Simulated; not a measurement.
# FeCl2, PBE: a self-consistent calculation at fixed positions

Program: an electronic-structure code (development build), plane waves with its own PAW datasets. The cell is a known structure type with other elements put in, then strained and with its atoms displaced. It was generated, and needn't be a real material.

## Input

Lengths are in Å, energies in eV and positions fractional. Keys for the starting density, mixing and convergence are left out.

```yaml
crystal:
  lattice:
    - [3.604477, 0.013813, 0.001724]
    - [-1.790276, 3.292435, -0.049416]
    - [0.002845, -0.092496, 5.957988]
  atoms:
    - { symbol: Fe, position: [0.02632, 0.04677, 0.007143] }
    - { symbol: Cl, position: [0.302512, 0.650782, 0.226534] }
    - { symbol: Cl, position: [0.711566, 0.352294, 0.746462] }
kpoints:
  mp_grid: { grid: [6, 6, 3], shift: [0.0, 0.0, 0.0] }
magnetization:
  spin_polarized: false
scf:
  occupations: { method: fermi_dirac }
  lower_state_search: "off"
hamiltonian:
  pseudopotentials: { kind: paw }
  xc: pbe
basis:
  ecutwfc: 420
```

## Result

- Free energy: -6639.7603 eV per cell, -2213.2534 eV per atom (its zero depends on the PAW datasets)
- Energy extrapolated to zero smearing: -6639.6972 eV per cell
- Valence electrons: 30
- k-points at the start of the run: 56
- Spin: not polarised

Electrons near each atom are the smooth valence density's integral over a sphere (radii in Å: Fe 1.40, Cl 1.28). The spheres may overlap, only waves up to 11 Å⁻¹ are summed, and the values aren't ionic charges.

| Atom | Electrons |
|---|---|
| Fe 1 | 15.11 |
| Cl 2 | 6.15 |
| Cl 3 | 6.11 |

Long-wave Fourier components of the smooth valence density, as the integral over the cell of the density times exp(-iG·r), in electrons:

| h k l | d, Å | Re | Im |
|---|---|---|---|
| 0 0 1 | 5.956 | 15.1 | -0.55 |
| 0 1 0 | 3.298 | 6.77 | -3.44 |
| 1 0 0 | 3.173 | 9.45 | -1.84 |
| 1 -1 0 | 3.153 | 7.06 | 1.67 |
| 0 0 2 | 2.978 | 4.61 | -2.19 |
| 0 1 -1 | 2.923 | 5.23 | -2.26 |
| 0 1 1 | 2.849 | 15.3 | -3.33 |
| 1 0 -1 | 2.816 | 16.7 | -2.06 |
| 1 -1 1 | 2.805 | 15.6 | 1.13 |
| 1 0 1 | 2.785 | 4.62 | -2.55 |
| 1 -1 -1 | 2.769 | 5.61 | 2.52 |
| 0 1 -2 | 2.244 | 11.0 | -2.23 |
| 1 0 -2 | 2.186 | 10.6 | -0.99 |
| 1 -1 2 | 2.182 | 11.6 | 0.69 |

This state isn't known to be the ground state. Spin polarisation was switched off, and a magnetic state may lie much lower.
